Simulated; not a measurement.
# AgS2Al, r2SCAN: a self-consistent calculation at fixed positions

Program: an electronic-structure code (development build), plane waves with its own PAW datasets. The cell is a crystal's, with a point defect. It was generated, and needn't be a real material.

## Input

Lengths are in Å, energies in eV and positions fractional. Keys for the starting density, mixing and convergence are left out.

```yaml
crystal:
  lattice:
    - [3.504665, 0.01293, 0.027725]
    - [-1.741135, 3.084902, 0.025192]
    - [0.054183, 0.08813, 6.921964]
  atoms:
    - { symbol: Ag, position: [0.383023, 0.668744, 0.562318] }
    - { symbol: S, position: [0.035684, 0.98142, 0.969678] }
    - { symbol: S, position: [0.287318, 0.648348, 0.188051] }
    - { symbol: Al, position: [0.700099, 0.37177, 0.818739] }
kpoints:
  mp_grid: { grid: [6, 6, 3], shift: [0.5, 0.0, 0.0] }
magnetization:
  spin_polarized: false
scf:
  occupations: { method: fermi_dirac, width: 0.1194 }
  lower_state_search: "off"
hamiltonian:
  pseudopotentials: { kind: paw }
  xc: r2scan
basis:
  ecutwfc: 500
```

## Result

- Free energy: -9954.8075 eV per cell, -2488.7019 eV per atom (its zero depends on the PAW datasets)
- Energy extrapolated to zero smearing: -9954.7684 eV per cell
- Valence electrons: 34
- k-points at the start of the run: 54
- Spin: not polarised

Electrons near each atom are the smooth valence density's integral over a sphere (radii in Å: Ag 1.40, S 1.32, Al 1.40). The spheres may overlap, only waves up to 11 Å⁻¹ are summed, and the values aren't ionic charges.

| Atom | Electrons |
|---|---|
| Ag 1 | 18.01 |
| S 2 | 5.59 |
| S 3 | 5.22 |
| Al 4 | 2.47 |

Long-wave Fourier components of the smooth valence density, as the integral over the cell of the density times exp(-iG·r), in electrons:

| h k l | d, Å | Re | Im |
|---|---|---|---|
| 0 0 1 | 6.920 | -8.26 | 4.81 |
| 0 0 2 | 3.460 | 9.77 | -10.2 |
| 0 1 0 | 3.091 | -5.59 | 13.3 |
| 1 0 0 | 3.058 | -7.63 | -11.2 |
| 1 -1 0 | 3.039 | -2.31 | 13.1 |
| 0 1 1 | 2.849 | 4.97 | -9.62 |
| 1 0 1 | 2.824 | 11.1 | 3.65 |
| 0 1 -1 | 2.796 | 9.21 | -8.00 |
| 1 -1 1 | 2.784 | 1.53 | -10.2 |
| 1 -1 -1 | 2.782 | 6.34 | -11.6 |
| 1 0 -1 | 2.770 | 9.04 | 8.70 |
| 0 1 2 | 2.334 | 5.42 | 10.3 |
| 1 0 2 | 2.321 | -9.38 | 2.03 |
| 0 0 3 | 2.307 | -3.92 | 10.7 |

This state isn't known to be the ground state.
